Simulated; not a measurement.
# O2In2S4, PBE: a self-consistent calculation at fixed positions

Program: an electronic-structure code (development build), plane waves with its own PAW datasets. The cell is a known structure type with other elements put in, at an estimated volume. It was generated, and needn't be a real material.

## Input

Lengths are in Å, energies in eV and positions fractional. Keys for the starting density, mixing and convergence are left out.

```yaml
crystal:
  lattice:
    - [0.0, 5.405204, 0.0]
    - [5.405204, 0.0, 0.0]
    - [2.702602, 2.702602, -5.417941]
  atoms:
    - { symbol: O, position: [0.0, 0.0, 0.0] }
    - { symbol: O, position: [0.75, 0.25, 0.5] }
    - { symbol: In, position: [0.5, 0.5, 0.0] }
    - { symbol: In, position: [0.25, 0.75, 0.5] }
    - { symbol: S, position: [0.375, 0.325, 0.75] }
    - { symbol: S, position: [0.675, 0.125, 0.25] }
    - { symbol: S, position: [0.875, 0.925, 0.75] }
    - { symbol: S, position: [0.075, 0.625, 0.25] }
kpoints:
  mp_grid: { grid: [4, 4, 4], shift: [0.0, 0.0, 0.5] }
magnetization:
  spin_polarized: false
scf:
  occupations: { method: fermi_dirac }
  lower_state_search: "off"
hamiltonian:
  pseudopotentials: { kind: paw }
  xc: pbe
basis:
  ecutwfc: 420
```

## Result

- Free energy: -15931.3735 eV per cell, -1991.4217 eV per atom (its zero depends on the PAW datasets)
- Energy extrapolated to zero smearing: -15931.3132 eV per cell
- Valence electrons: 62
- k-points at the start of the run: 11
- Spin: not polarised

Electrons near each atom are the smooth valence density's integral over a sphere (radii in Å: O 0.95, In 1.40, S 1.32). The spheres may overlap, only waves up to 11 Å⁻¹ are summed, and the values aren't ionic charges.

| Atom | Electrons |
|---|---|
| O 1 | 5.38 |
| O 2 | 5.38 |
| In 3 | 11.52 |
| In 4 | 11.52 |
| S 5 | 5.18 |
| S 6 | 5.18 |
| S 7 | 5.18 |
| S 8 | 5.18 |

Long-wave Fourier components of the smooth valence density, as its integral over the cell times exp(-iG·r), in electrons:

| h k l | d, Å | Re | Im |
|---|---|---|---|
| 0 1 0 | 4.837 | -2.93 | 2.93 |
| 0 1 1 | 4.837 | -2.93 | -2.93 |
| 1 0 0 | 4.837 | -2.93 | -2.93 |
| 1 0 1 | 4.837 | -2.93 | 2.93 |
| 1 1 0 | 3.123 | 24.4 | 10.5 |
| 1 1 2 | 3.123 | 24.4 | -10.5 |
| 1 -1 1 | 3.123 | 24.4 | 10.5 |
| 1 -1 -1 | 3.123 | 24.4 | -10.5 |
| 0 1 2 | 3.003 | -4.32 | 4.32 |
| 0 1 -1 | 3.003 | -4.32 | -4.32 |
| 1 0 2 | 3.003 | -4.32 | -4.32 |
| 1 0 -1 | 3.003 | -4.32 | 4.32 |
| 0 0 2 | 2.709 | 13.4 | 0.00 |
| 0 2 1 | 2.703 | 14.2 | 0.00 |

This state isn't known to be the ground state.
